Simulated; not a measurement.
# Ni2S2Tl, a composed functional: a self-consistent calculation at fixed positions

Program: an electronic-structure code (development build), plane waves with its own PAW datasets. The cell is a known structure type with other elements put in, then strained and with its atoms displaced. It was generated, and needn't be a real material.

## Input

Lengths are in Å, energies in eV and positions fractional. Keys for the starting density, mixing and convergence are left out.

```yaml
crystal:
  lattice:
    - [0.011408, 3.689714, -0.002206]
    - [3.686262, 0.011408, -0.001172]
    - [1.850868, 1.854388, -6.399821]
  atoms:
    - { symbol: Ni, position: [0.699562, 0.277874, 0.498147], spin: 2.0 }
    - { symbol: Ni, position: [0.272056, 0.750303, 0.506364], spin: 2.0 }
    - { symbol: S, position: [0.323627, 0.336705, 0.292925] }
    - { symbol: S, position: [0.671546, 0.623414, 0.709405] }
    - { symbol: Tl, position: [0.033362, 0.073663, 0.020121] }
kpoints:
  mp_grid: { grid: [3, 3, 2], shift: [0, 0, 0] }
magnetization:
  spin_polarized: true
scf:
  occupations: { method: fermi_dirac }
hamiltonian:
  pseudopotentials: { kind: paw }
  xc: { preset: r2scan0, exx: 0.051 }
basis:
  ecutwfc: 500
```

## Result

The hybrid ran on the mesh above. Its free energy and density were then corrected to a 5×5×3 mesh, by adding the change that an r2SCAN run showed between the two meshes.

- Free energy: -24960.4541 eV per cell, -4992.0908 eV per atom (its zero depends on the PAW datasets)
- Valence electrons: 61
- k-points at the start of the run: 10
- Spin: collinear
- Total spin moment of the cell: about 2.8 μB

Electrons near each atom are the smooth valence density's integral over a sphere (radii in Å: Ni 1.38, S 1.32, Tl 1.40). The spheres may overlap, only waves up to 11 Å⁻¹ are summed, and the values aren't ionic charges. The spin moments are the program's own, from other spheres that don't overlap.

| Atom | Electrons | Spin moment, μB |
|---|---|---|
| Ni 1 | 18.02 | 1.05 |
| Ni 2 | 18.00 | 1.06 |
| S 3 | 5.57 | 0.22 |
| S 4 | 5.56 | 0.23 |
| Tl 5 | 11.22 | 0.02 |

Long-wave Fourier components of the smooth valence density, as its integral over the cell times exp(-iG·r), in electrons:

| h k l | d, Å | Re | Im |
|---|---|---|---|
| 0 0 1 | 6.398 | -25.1 | -0.88 |
| 1 0 1 | 3.546 | 10.0 | -2.13 |
| 1 0 0 | 3.544 | -1.76 | -2.31 |
| 0 1 1 | 3.543 | 4.56 | -5.11 |
| 0 1 0 | 3.542 | 0.61 | -3.88 |
| 0 0 2 | 3.199 | 30.0 | -2.56 |
| 1 0 2 | 2.792 | 2.31 | -3.27 |
| 0 1 2 | 2.790 | 8.11 | -3.57 |
| 1 0 -1 | 2.789 | 16.1 | 0.12 |
| 0 1 -1 | 2.788 | 13.1 | -1.76 |
| 1 1 1 | 2.616 | -16.9 | -3.32 |
| 1 -1 0 | 2.600 | -14.1 | -3.24 |
| 1 1 2 | 2.422 | 26.6 | -4.95 |
| 1 1 0 | 2.420 | 26.8 | -3.49 |

This state isn't known to be the ground state.
